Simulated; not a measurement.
# Fe2Lu2Si2, r2SCAN: a self-consistent calculation at fixed positions

Program: an electronic-structure code (development build), plane waves with its own PAW datasets. The cell is a known structure type with other elements put in, at an estimated volume. It was generated, and needn't be a real material.

## Input

Lengths are in Å, energies in eV and positions fractional. Keys for the starting density, mixing and convergence are left out.

```yaml
crystal:
  lattice:
    - [0.0, 3.887534, 0.0]
    - [5.281132, -1.943767, 0.0]
    - [-1.203134, 1.943767, -5.299205]
  atoms:
    - { symbol: Fe, position: [0.19929, 0.80653, 0.40795] }
    - { symbol: Fe, position: [0.80071, 0.19347, 0.59205] }
    - { symbol: Lu, position: [0.4405, 0.65864, 0.77764] }
    - { symbol: Lu, position: [0.5595, 0.34136, 0.22236] }
    - { symbol: Si, position: [0.15497, 0.11527, 0.80533] }
    - { symbol: Si, position: [0.84503, 0.88473, 0.19467] }
kpoints:
  mp_grid: { grid: [5, 4, 4], shift: [0.0, 0.5, 0.5] }
magnetization:
  spin_polarized: false
scf:
  occupations: { method: fermi_dirac, width: 0.0114 }
  lower_state_search: "off"
hamiltonian:
  pseudopotentials: { kind: paw }
  xc: r2scan
basis:
  ecutwfc: 500
```

## Result

- Free energy: -39738.5087 eV per cell, -6623.0848 eV per atom (its zero depends on the PAW datasets)
- Energy extrapolated to zero smearing: -39738.5072 eV per cell
- Valence electrons: 90
- k-points at the start of the run: 40
- Spin: not polarised

Electrons near each atom are the smooth valence density's integral over a sphere (radii in Å: Fe 1.40, Lu 1.40, Si 1.40). The spheres may overlap, only waves up to 11 Å⁻¹ are summed, and the values aren't ionic charges.

| Atom | Electrons |
|---|---|
| Fe 1 | 15.80 |
| Fe 2 | 15.80 |
| Lu 3 | 22.83 |
| Lu 4 | 22.83 |
| Si 5 | 3.59 |
| Si 6 | 3.59 |

Long-wave Fourier components of the smooth valence density, as its integral over the cell times exp(-iG·r), in electrons:

| h k l | d, Å | Re | Im |
|---|---|---|---|
| 0 0 1 | 5.299 | -14.6 | 0.00 |
| 0 1 0 | 5.150 | -9.58 | 0.00 |
| 0 1 -1 | 4.185 | 6.36 | 0.00 |
| 1 0 0 | 3.526 | -25.1 | 0.00 |
| 1 -1 1 | 3.526 | -25.1 | 0.00 |
| 1 0 1 | 3.361 | -9.08 | 0.00 |
| 1 -1 0 | 3.361 | -9.08 | 0.00 |
| 0 1 1 | 3.342 | -25.6 | 0.00 |
| 0 0 2 | 2.650 | -22.5 | 0.00 |
| 1 0 -1 | 2.639 | -11.9 | 0.00 |
| 1 -1 2 | 2.639 | -11.9 | 0.00 |
| 0 1 -2 | 2.602 | 44.4 | 0.00 |
| 1 1 0 | 2.602 | 46.1 | 0.00 |
| 1 -2 1 | 2.602 | 46.1 | 0.00 |

This state isn't known to be the ground state.
